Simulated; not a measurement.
# Cu8Ba2S6, PBE: a self-consistent calculation at fixed positions

Program: an electronic-structure code (development build), plane waves with its own PAW datasets. The cell is strained, with displaced atoms. It was generated, and needn't be a real material.

## Input

Lengths are in Å, energies in eV and positions fractional. Keys for the starting density, mixing and convergence are left out.

```yaml
crystal:
  lattice:
    - [3.885565, 0.026808, -0.00825]
    - [1.896994, -6.737624, 0.04798]
    - [0.021086, 0.077973, -10.073246]
  atoms:
    - { symbol: Cu, position: [0.123362, 0.785438, 0.471459] }
    - { symbol: Cu, position: [0.918539, 0.207063, 0.963136] }
    - { symbol: Cu, position: [0.90818, 0.227492, 0.537071] }
    - { symbol: Cu, position: [0.125174, 0.775945, 0.027622] }
    - { symbol: Ba, position: [0.216833, 0.50334, 0.747494] }
    - { symbol: Ba, position: [0.754009, 0.510057, 0.25272] }
    - { symbol: S, position: [0.06945, 0.871023, 0.256453] }
    - { symbol: S, position: [0.934176, 0.138701, 0.760845] }
    - { symbol: S, position: [0.640826, 0.699199, 0.552067] }
    - { symbol: S, position: [0.372232, 0.287916, 0.043904] }
    - { symbol: S, position: [0.354732, 0.302939, 0.449847] }
    - { symbol: S, position: [0.621734, 0.70327, 0.942208] }
    - { symbol: Cu, position: [0.465267, 0.010222, 0.6319] }
    - { symbol: Cu, position: [0.539169, 0.985823, 0.141339] }
    - { symbol: Cu, position: [0.4937, 0.965623, 0.380753] }
    - { symbol: Cu, position: [0.517874, 0.013967, 0.870328] }
kpoints:
  mp_grid: { grid: [5, 3, 2], shift: [0.0, 0.0, 0.0] }
magnetization:
  spin_polarized: false
scf:
  occupations: { method: fermi_dirac }
  lower_state_search: "off"
hamiltonian:
  pseudopotentials: { kind: paw }
  xc: pbe
basis:
  ecutwfc: 420
```

## Result

- Free energy: -70321.6302 eV per cell, -4395.1019 eV per atom (its zero depends on the PAW datasets)
- Energy extrapolated to zero smearing: -70321.6226 eV per cell
- Valence electrons: 208
- k-points at the start of the run: 16
- Spin: not polarised

Electrons near each atom are the smooth valence density's integral over a sphere (radii in Å: Cu 1.40, Ba 1.40, S 1.32). The spheres may overlap, only waves up to 11 Å⁻¹ are summed, and the values aren't ionic charges.

| Atom | Electrons |
|---|---|
| Cu 1 | 19.12 |
| Cu 2 | 19.27 |
| Cu 3 | 18.96 |
| Cu 4 | 19.00 |
| Ba 5 | 7.42 |
| Ba 6 | 7.40 |
| S 7 | 5.61 |
| S 8 | 5.71 |
| S 9 | 5.66 |
| S 10 | 5.62 |
| S 11 | 5.57 |
| S 12 | 5.67 |
| Cu 13 | 18.78 |
| Cu 14 | 18.77 |
| Cu 15 | 18.91 |
| Cu 16 | 18.93 |

Long-wave Fourier components of the smooth valence density, as its integral over the cell times exp(-iG·r), in electrons:

| h k l | d, Å | Re | Im |
|---|---|---|---|
| 0 0 1 | 10.072 | -1.80 | 2.69 |
| 0 1 0 | 6.750 | 70.3 | 3.23 |
| 0 1 -1 | 5.648 | -20.5 | -2.39 |
| 0 1 1 | 5.568 | 21.7 | -1.55 |
| 0 0 2 | 5.036 | 50.4 | 2.05 |
| 0 1 -2 | 4.067 | 11.0 | -0.65 |
| 0 1 2 | 4.007 | 7.10 | 2.38 |
| 1 0 0 | 3.747 | -14.8 | -4.51 |
| 1 1 0 | 3.720 | -16.6 | -6.72 |
| 1 0 1 | 3.522 | 0.47 | 8.09 |
| 1 0 -1 | 3.503 | 2.42 | 2.73 |
| 1 1 -1 | 3.490 | -2.67 | 9.69 |
| 1 1 1 | 3.489 | 6.57 | 8.71 |
| 0 2 0 | 3.375 | 0.20 | 2.96 |

This state isn't known to be the ground state.
